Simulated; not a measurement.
# ReO6Ba2Ca, PBE: a self-consistent calculation at fixed positions

Program: an electronic-structure code (development build), plane waves with its own PAW datasets. The cell is strained, with displaced atoms. It was generated, and needn't be a real material.

## Input

Lengths are in Å, energies in eV and positions fractional. Keys for the starting density, mixing and convergence are left out.

```yaml
crystal:
  lattice:
    - [-0.027235, 4.349261, 4.242986]
    - [4.219435, -0.001913, 4.217664]
    - [4.212846, 4.317349, 0.004676]
  atoms:
    - { symbol: Re, position: [0.002727, 0.001911, 0.997198] }
    - { symbol: O, position: [0.7622, 0.236815, 0.242087] }
    - { symbol: O, position: [0.241321, 0.764773, 0.227899] }
    - { symbol: O, position: [0.226883, 0.768736, 0.7638] }
    - { symbol: O, position: [0.770146, 0.245896, 0.766465] }
    - { symbol: O, position: [0.235417, 0.234516, 0.761781] }
    - { symbol: O, position: [0.764309, 0.778703, 0.223954] }
    - { symbol: Ba, position: [0.249049, 0.255892, 0.237689] }
    - { symbol: Ba, position: [0.7446, 0.747194, 0.753505] }
    - { symbol: Ca, position: [0.504043, 0.505326, 0.486441] }
kpoints:
  mp_grid: { grid: [4, 4, 4], shift: [0.0, 0.5, 0.5] }
magnetization:
  spin_polarized: false
scf:
  occupations: { method: fermi_dirac }
  lower_state_search: "off"
hamiltonian:
  pseudopotentials: { kind: paw }
  xc: pbe
basis:
  ecutwfc: 420
```

## Result

- Free energy: -27998.7794 eV per cell, -2799.8779 eV per atom (its zero depends on the PAW datasets)
- Energy extrapolated to zero smearing: -27998.7016 eV per cell
- Valence electrons: 81
- k-points at the start of the run: 32
- Spin: not polarised

Electrons near each atom are the smooth valence density's integral over a sphere (radii in Å: Re 1.40, O 0.95, Ba 1.40, Ca 1.40). The spheres may overlap, only waves up to 11 Å⁻¹ are summed, and the values aren't ionic charges.

| Atom | Electrons |
|---|---|
| Re 1 | 14.07 |
| O 2 | 5.66 |
| O 3 | 5.64 |
| O 4 | 5.66 |
| O 5 | 5.64 |
| O 6 | 5.66 |
| O 7 | 5.68 |
| Ba 8 | 7.33 |
| Ba 9 | 7.33 |
| Ca 10 | 8.83 |

Long-wave Fourier components of the smooth valence density, as the integral over the cell of the density times exp(-iG·r), in electrons:

| h k l | d, Å | Re | Im |
|---|---|---|---|
| 1 0 0 | 4.955 | 6.75 | 0.01 |
| 0 1 0 | 4.916 | 6.62 | 0.00 |
| 1 1 1 | 4.913 | 7.10 | -0.45 |
| 0 0 1 | 4.907 | 7.72 | -0.38 |
| 1 0 1 | 4.334 | 17.5 | 0.75 |
| 0 1 1 | 4.230 | 17.3 | 0.47 |
| 1 1 0 | 4.228 | 17.5 | -0.98 |
| 1 -1 0 | 3.039 | 12.0 | 0.16 |
| 2 1 1 | 3.037 | 12.1 | 1.22 |
| 0 1 -1 | 3.016 | 12.0 | 0.06 |
| 1 1 2 | 3.015 | 11.9 | 2.07 |
| 1 0 -1 | 2.997 | 11.7 | -1.53 |
| 1 2 1 | 2.983 | 11.6 | -0.30 |
| 2 0 1 | 2.614 | 1.00 | -0.07 |

This state isn't known to be the ground state.
